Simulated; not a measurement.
# Ni4B4, PBE +U with spin-orbit coupling: a self-consistent calculation at fixed positions

Program: an electronic-structure code (development build), plane waves with its own PAW datasets. The cell matches entry 9008947 of the Crystallography Open Database, at 1.021 times its volume per atom.

## Input

Lengths are in Å, energies in eV and positions fractional. Keys for the starting density, mixing and convergence are left out.

```yaml
crystal:
  lattice:
    - [1.47287712, 3.72423903, 0.0]
    - [2.94575424, -7.44847806, 0.0]
    - [0.0, 0.0, -2.98704515]
  atoms:
    - { symbol: Ni, position: [0.146, 0.427, 0.75], spin: 2, spin_axis: [0.0, 0.0, -1.0] }
    - { symbol: Ni, position: [0.146, 0.927, 0.75], spin: 2, spin_axis: [0.0, 0.0, -1.0] }
    - { symbol: Ni, position: [0.854, 0.073, 0.25], spin: 2, spin_axis: [0.0, 0.0, -1.0] }
    - { symbol: Ni, position: [0.854, 0.573, 0.25], spin: 2, spin_axis: [0.0, 0.0, -1.0] }
    - { symbol: B, position: [0.44, 0.28, 0.75] }
    - { symbol: B, position: [0.44, 0.78, 0.75] }
    - { symbol: B, position: [0.56, 0.22, 0.25] }
    - { symbol: B, position: [0.56, 0.72, 0.25] }
kpoints:
  mp_grid: { grid: [7, 4, 6], shift: [0.5, 0.5, 0.5] }
magnetization:
  noncollinear: true
  spin_orbit: true
scf:
  occupations: { method: fermi_dirac }
hamiltonian:
  pseudopotentials: { kind: paw_fr }
  xc: pbe
  hubbard:
    projectors: all-electron-ortho-atomic
    sites: [{ species: Ni, l: d, u_eff: 1.25 }]
basis:
  ecutwfc: 420
```

## Result

- Free energy: -23983.0350 eV per cell, -2997.8794 eV per atom (its zero depends on the PAW datasets)
- Energy extrapolated to zero smearing: -23982.9922 eV per cell
- Valence electrons: 84
- k-points at the start of the run: 42
- Spin: spinor wavefunctions, with every site's spin moment under 0.01 μB

Electrons near each atom are the smooth valence density's integral over a sphere (radii in Å: Ni 1.38, B 1.15). The spheres may overlap, only waves up to 11 Å⁻¹ are summed, and the values aren't ionic charges.

| Atom | Electrons |
|---|---|
| Ni 1 | 18.31 |
| Ni 2 | 18.31 |
| Ni 3 | 18.31 |
| Ni 4 | 18.31 |
| B 5 | 3.33 |
| B 6 | 3.33 |
| B 7 | 3.33 |
| B 8 | 3.33 |

Eigenvalues of the Hubbard occupation matrices (spin and orbital together):

- Ni 1 3d: 0.80 0.80 0.83 0.83 0.87 0.87 0.93 0.93 0.95 0.95
- Ni 2 3d: 0.80 0.80 0.83 0.83 0.87 0.87 0.93 0.93 0.95 0.95
- Ni 3 3d: 0.80 0.80 0.83 0.83 0.87 0.87 0.93 0.93 0.95 0.95
- Ni 4 3d: 0.80 0.80 0.83 0.83 0.87 0.87 0.93 0.93 0.95 0.95

Long-wave Fourier components of the smooth valence density, as its integral over the cell times exp(-iG·r), in electrons:

| h k l | d, Å | Re | Im |
|---|---|---|---|
| 1 -2 0 | 3.724 | -10.3 | 0.00 |
| 0 2 0 | 2.739 | 27.2 | 0.00 |
| 1 0 0 | 2.739 | 27.2 | 0.00 |
| 1 -2 1 | 2.330 | 43.2 | 0.00 |
| 1 -2 -1 | 2.330 | -43.2 | 0.00 |
| 0 2 1 | 2.019 | -34.2 | 0.00 |
| 0 2 -1 | 2.019 | 34.2 | 0.00 |
| 1 0 1 | 2.019 | 34.2 | 0.00 |
| 1 0 -1 | 2.019 | -34.2 | 0.00 |
| 1 -4 0 | 1.898 | -37.8 | 0.00 |
| 2 -2 0 | 1.898 | -37.8 | 0.00 |
| 2 -4 0 | 1.862 | -33.7 | 0.00 |
| 1 -4 1 | 1.602 | 13.2 | 0.00 |
| 1 -4 -1 | 1.602 | -13.2 | 0.00 |

This state isn't known to be the ground state.
